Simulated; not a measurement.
# Hf, PBE: a self-consistent calculation at fixed positions

Program: an electronic-structure code (development build), plane waves with its own PAW datasets. The system is an isolated atom, molecule or cluster in a periodic box.

## Input

Lengths are in Å, energies in eV and positions fractional. Keys for the starting density, mixing and convergence are left out.

```yaml
crystal:
  lattice:
    - [7.469921, 0.0, 0.0]
    - [0.0, 5.701113, 0.0]
    - [0.0, 0.0, 6.487051]
  atoms:
    - { symbol: Hf, position: [0.968154, 0.044407, 0.655311] }
kpoints:
  mp_grid: { grid: [1, 1, 1], shift: [0.0, 0.0, 0.0] }
magnetization:
  spin_polarized: false
scf:
  occupations: { method: fermi_dirac }
  lower_state_search: "off"
hamiltonian:
  pseudopotentials: { kind: paw }
  xc: pbe
basis:
  ecutwfc: 420
```

## Result

- Free energy: -15715.3626 eV per cell, -15715.3626 eV per atom (its zero depends on the PAW datasets)
- Energy extrapolated to zero smearing: -15715.1898 eV per cell
- Valence electrons: 26
- k-points at the start of the run: 1
- Spin: not polarised

Electrons near each atom are the smooth valence density's integral over a sphere (radii in Å: Hf 1.40). The spheres may overlap, only waves up to 11 Å⁻¹ are summed, and the values aren't ionic charges.

| Atom | Electrons |
|---|---|
| Hf 1 | 23.59 |

Long-wave Fourier components of the smooth valence density, as its integral over the cell times exp(-iG·r), in electrons:

| h k l | d, Å | Re | Im |
|---|---|---|---|
| 1 0 0 | 7.470 | 23.4 | 4.75 |
| 0 0 1 | 6.487 | -13.0 | 19.2 |
| 0 1 0 | 5.701 | 21.6 | -6.19 |
| 1 0 1 | 4.898 | -15.5 | 15.2 |
| 1 0 -1 | 4.898 | -8.33 | -20.0 |
| 1 1 0 | 4.532 | 21.0 | -1.66 |
| 1 -1 0 | 4.532 | 18.7 | 9.69 |
| 0 1 1 | 4.282 | -6.39 | 19.6 |
| 0 1 -1 | 4.282 | -15.8 | -13.2 |
| 2 0 0 | 3.735 | 18.1 | 7.67 |
| 1 1 1 | 3.715 | -9.56 | 16.8 |
| 1 1 -1 | 3.715 | -12.1 | -15.1 |
| 1 -1 1 | 3.715 | -17.0 | 9.23 |
| 1 -1 -1 | 3.715 | -2.24 | -19.2 |

This state isn't known to be the ground state.
